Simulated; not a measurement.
# P4Pd4Sr2, PBE: a self-consistent calculation at fixed positions

Program: an electronic-structure code (development build), plane waves with its own PAW datasets. The cell is a slab in vacuum. It was generated, and needn't be a real material.

## Input

Lengths are in Å, energies in eV and positions fractional. Keys for the starting density, mixing and convergence are left out.

```yaml
crystal:
  lattice:
    - [8.231633, 0.0, 0.0]
    - [1.097553, 4.126161, 0.0]
    - [0.0, 0.0, 21.81089291]
  atoms:
    - { symbol: P, position: [0.216933, 0.38506, 0.38971353] }
    - { symbol: P, position: [0.796507, 0.646338, 0.50468492] }
    - { symbol: P, position: [0.611832, 0.69465, 0.42858792] }
    - { symbol: P, position: [0.233151, 0.889865, 0.55483048] }
    - { symbol: Pd, position: [0.098738, 0.444686, 0.500922] }
    - { symbol: Pd, position: [0.696341, 0.655024, 0.61028647] }
    - { symbol: Pd, position: [0.31225, 0.867226, 0.44090423] }
    - { symbol: Pd, position: [0.898178, 0.027597, 0.54842862] }
    - { symbol: Sr, position: [0.922904, 0.041956, 0.40874185] }
    - { symbol: Sr, position: [0.497677, 0.241897, 0.51910586] }
kpoints:
  mp_grid: { grid: [3, 4, 1], shift: [0.5, 0.0, 0.0] }
magnetization:
  spin_polarized: false
scf:
  occupations: { method: gaussian, width: 0.0353 }
  lower_state_search: "off"
hamiltonian:
  pseudopotentials: { kind: paw }
  xc: pbe
efield:
  axis: 3
  dipole_correction: true
basis:
  ecutwfc: 420
```

## Result

- Free energy: -38005.3997 eV per cell, -3800.5400 eV per atom (its zero depends on the PAW datasets)
- Energy extrapolated to zero smearing: -38005.3978 eV per cell
- Valence electrons: 112
- k-points at the start of the run: 7
- Spin: not polarised

Electrons near each atom are the smooth valence density's integral over a sphere (radii in Å: P 1.39, Pd 1.40, Sr 1.40). The spheres may overlap, only waves up to 11 Å⁻¹ are summed, and the values aren't ionic charges.

| Atom | Electrons |
|---|---|
| P 1 | 4.31 |
| P 2 | 4.98 |
| P 3 | 4.56 |
| P 4 | 4.27 |
| Pd 5 | 17.31 |
| Pd 6 | 17.09 |
| Pd 7 | 17.37 |
| Pd 8 | 17.35 |
| Sr 9 | 8.06 |
| Sr 10 | 8.12 |

Long-wave Fourier components of the smooth valence density, as its integral over the cell times exp(-iG·r), in electrons:

| h k l | d, Å | Re | Im |
|---|---|---|---|
| 0 0 1 | 21.811 | -101 | 2.78 |
| 0 0 2 | 10.905 | 72.4 | -4.26 |
| 1 0 0 | 7.955 | 13.4 | 2.71 |
| 1 0 1 | 7.473 | -30.0 | -1.06 |
| 1 0 -1 | 7.473 | 3.29 | 0.96 |
| 0 0 3 | 7.270 | -38.0 | 3.83 |
| 1 0 2 | 6.427 | 40.0 | -6.65 |
| 1 0 -2 | 6.427 | -13.6 | -6.33 |
| 0 0 4 | 5.453 | 9.55 | -2.01 |
| 1 0 3 | 5.367 | -40.0 | 17.6 |
| 1 0 -3 | 5.367 | 15.0 | 9.17 |
| 1 0 4 | 4.498 | 31.5 | -26.8 |
| 1 0 -4 | 4.498 | -9.43 | -6.92 |
| 0 0 5 | 4.362 | 5.99 | 0.33 |

This state isn't known to be the ground state.
